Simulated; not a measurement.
# Pb2Tl4Hf2Se8, a composed functional: a self-consistent calculation at fixed positions

Program: an electronic-structure code (development build), plane waves with its own PAW datasets. The cell is a slab in vacuum. It was generated, and needn't be a real material.

## Input

Lengths are in Å, energies in eV and positions fractional. Keys for the starting density, mixing and convergence are left out.

```yaml
crystal:
  lattice:
    - [9.084782, 0.0, 0.0]
    - [1.890114, 6.794615, 0.0]
    - [0.0, 0.0, 20.224387]
  atoms:
    - { symbol: Pb, position: [0.814602, 0.79975, 0.105658] }
    - { symbol: Pb, position: [0.934316, 0.232136, 0.024474] }
    - { symbol: Tl, position: [0.322578, 0.814282, 0.119655] }
    - { symbol: Tl, position: [0.095253, 0.913503, 0.292203] }
    - { symbol: Tl, position: [0.476214, 0.211278, 0.014663] }
    - { symbol: Tl, position: [0.19705, 0.403801, 0.207115] }
    - { symbol: Hf, position: [0.589349, 0.919171, 0.303879] }
    - { symbol: Hf, position: [0.689623, 0.379594, 0.212636] }
    - { symbol: Se, position: [0.748481, 0.183731, 0.309823] }
    - { symbol: Se, position: [0.446377, 0.650991, 0.254215] }
    - { symbol: Se, position: [0.554329, 0.108867, 0.187552] }
    - { symbol: Se, position: [0.8323, 0.671748, 0.25085] }
    - { symbol: Se, position: [0.14113, 0.544872, 0.054657] }
    - { symbol: Se, position: [0.341254, 0.159354, 0.34428] }
    - { symbol: Se, position: [0.669029, 0.496172, 0.087294] }
    - { symbol: Se, position: [0.979349, 0.130051, 0.171903] }
kpoints:
  mp_grid: { grid: [2, 3, 1], shift: [0.5, 0.0, 0.0] }
magnetization:
  spin_polarized: false
scf:
  occupations: { method: fermi_dirac, width: 0.0141 }
  lower_state_search: "off"
hamiltonian:
  pseudopotentials: { kind: paw }
  xc:
    exchange: { pbe: { weight: 1.0, kappa: 0.863, mu: 0.2451 } }
    correlation: lda
basis:
  ecutwfc: 420
```

## Result

- Free energy: -146303.6019 eV per cell, -9143.9751 eV per atom (its zero depends on the PAW datasets)
- Energy extrapolated to zero smearing: -146303.6019 eV per cell
- Valence electrons: 260
- k-points at the start of the run: 3
- Spin: not polarised

Electrons near each atom are the smooth valence density's integral over a sphere (radii in Å: Pb 1.40, Tl 1.40, Hf 1.40, Se 1.40). The spheres may overlap, only waves up to 11 Å⁻¹ are summed, and the values aren't ionic charges.

| Atom | Electrons |
|---|---|
| Pb 1 | 11.86 |
| Pb 2 | 11.84 |
| Tl 3 | 11.17 |
| Tl 4 | 11.17 |
| Tl 5 | 11.10 |
| Tl 6 | 11.18 |
| Hf 7 | 23.87 |
| Hf 8 | 24.02 |
| Se 9 | 15.27 |
| Se 10 | 15.12 |
| Se 11 | 15.16 |
| Se 12 | 15.11 |
| Se 13 | 14.86 |
| Se 14 | 14.99 |
| Se 15 | 15.11 |
| Se 16 | 15.00 |

Long-wave Fourier components of the smooth valence density, as its integral over the cell times exp(-iG·r), in electrons:

| h k l | d, Å | Re | Im |
|---|---|---|---|
| 0 0 1 | 20.224 | 70.6 | -196 |
| 0 0 2 | 10.112 | -82.5 | -48.1 |
| 1 0 0 | 8.752 | -28.5 | 41.1 |
| 1 0 1 | 8.033 | 51.1 | 38.2 |
| 1 0 -1 | 8.033 | -25.8 | -20.0 |
| 0 1 0 | 6.795 | 6.72 | -23.8 |
| 0 0 3 | 6.742 | 21.5 | 30.3 |
| 1 0 2 | 6.618 | 40.6 | -48.1 |
| 1 0 -2 | 6.618 | 15.4 | -14.7 |
| 0 1 1 | 6.441 | -37.9 | -22.2 |
| 0 1 -1 | 6.441 | -19.5 | 2.37 |
| 1 1 0 | 6.238 | 1.47 | -1.00 |
| 1 1 1 | 5.961 | 8.34 | -3.48 |
| 1 1 -1 | 5.961 | 18.6 | 2.67 |

This state isn't known to be the ground state.
